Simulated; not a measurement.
# RbF3V, r2SCAN: a self-consistent calculation at fixed positions

Program: an electronic-structure code (development build), plane waves with its own PAW datasets. The cell is a slab in vacuum. It was generated, and needn't be a real material.

## Input

Lengths are in Å, energies in eV and positions fractional. Keys for the starting density, mixing and convergence are left out.

```yaml
crystal:
  lattice:
    - [4.23417, 0.0, 0.0]
    - [-0.002974, -5.845322, 0.0]
    - [0.0, 0.0, 18.65615827]
  atoms:
    - { symbol: Rb, position: [0.983324, 0.387615, 0.54064682] }
    - { symbol: F, position: [0.999926, 0.853263, 0.53614603] }
    - { symbol: F, position: [0.549274, 0.137224, 0.46353918] }
    - { symbol: F, position: [0.491396, 0.648084, 0.45561363] }
    - { symbol: V, position: [0.500346, 0.871863, 0.54438637] }
kpoints:
  mp_grid: { grid: [4, 3, 1], shift: [0.5, 0.5, 0.0] }
magnetization:
  spin_polarized: true
scf:
  occupations: { method: fermi_dirac }
hamiltonian:
  pseudopotentials: { kind: paw }
  xc: r2scan
efield:
  axis: 3
  dipole_correction: true
basis:
  ecutwfc: 500
```

## Result

- Free energy: -8625.9631 eV per cell, -1725.1926 eV per atom (its zero depends on the PAW datasets)
- Energy extrapolated to zero smearing: -8625.9458 eV per cell
- Valence electrons: 43
- k-points at the start of the run: 6
- Spin: collinear
- Total spin moment of the cell: about 3.0 μB

Electrons near each atom are the smooth valence density's integral over a sphere (radii in Å: Rb 1.40, F 0.96, V 1.40). The spheres may overlap, only waves up to 11 Å⁻¹ are summed, and the values aren't ionic charges. The spin moments are the program's own, from other spheres that don't overlap.

| Atom | Electrons | Spin moment, μB |
|---|---|---|
| Rb 1 | 7.45 | 0.01 |
| F 2 | 6.72 | 0.03 |
| F 3 | 6.63 | -0.03 |
| F 4 | 6.62 | -0.04 |
| V 5 | 11.77 | 2.13 |

Long-wave Fourier components of the smooth valence density, as its integral over the cell times exp(-iG·r), in electrons:

| h k l | d, Å | Re | Im |
|---|---|---|---|
| 0 0 1 | 18.656 | -41.1 | 3.54 |
| 0 0 2 | 9.328 | 35.6 | -6.37 |
| 0 0 3 | 6.219 | -27.7 | 8.10 |
| 0 1 0 | 5.845 | 6.85 | 9.20 |
| 0 1 1 | 5.578 | -8.62 | -6.92 |
| 0 1 -1 | 5.578 | -4.63 | -10.6 |
| 0 1 2 | 4.953 | 9.74 | 4.04 |
| 0 1 -2 | 4.953 | 2.21 | 10.9 |
| 0 0 4 | 4.664 | 18.5 | -8.69 |
| 0 1 3 | 4.259 | -10.2 | -0.94 |
| 0 1 -3 | 4.259 | 0.19 | -10.2 |
| 1 0 0 | 4.234 | -10.1 | 2.27 |
| 1 0 1 | 4.129 | 9.82 | 1.10 |
| 1 0 -1 | 4.129 | 9.51 | -5.46 |

This state isn't known to be the ground state.
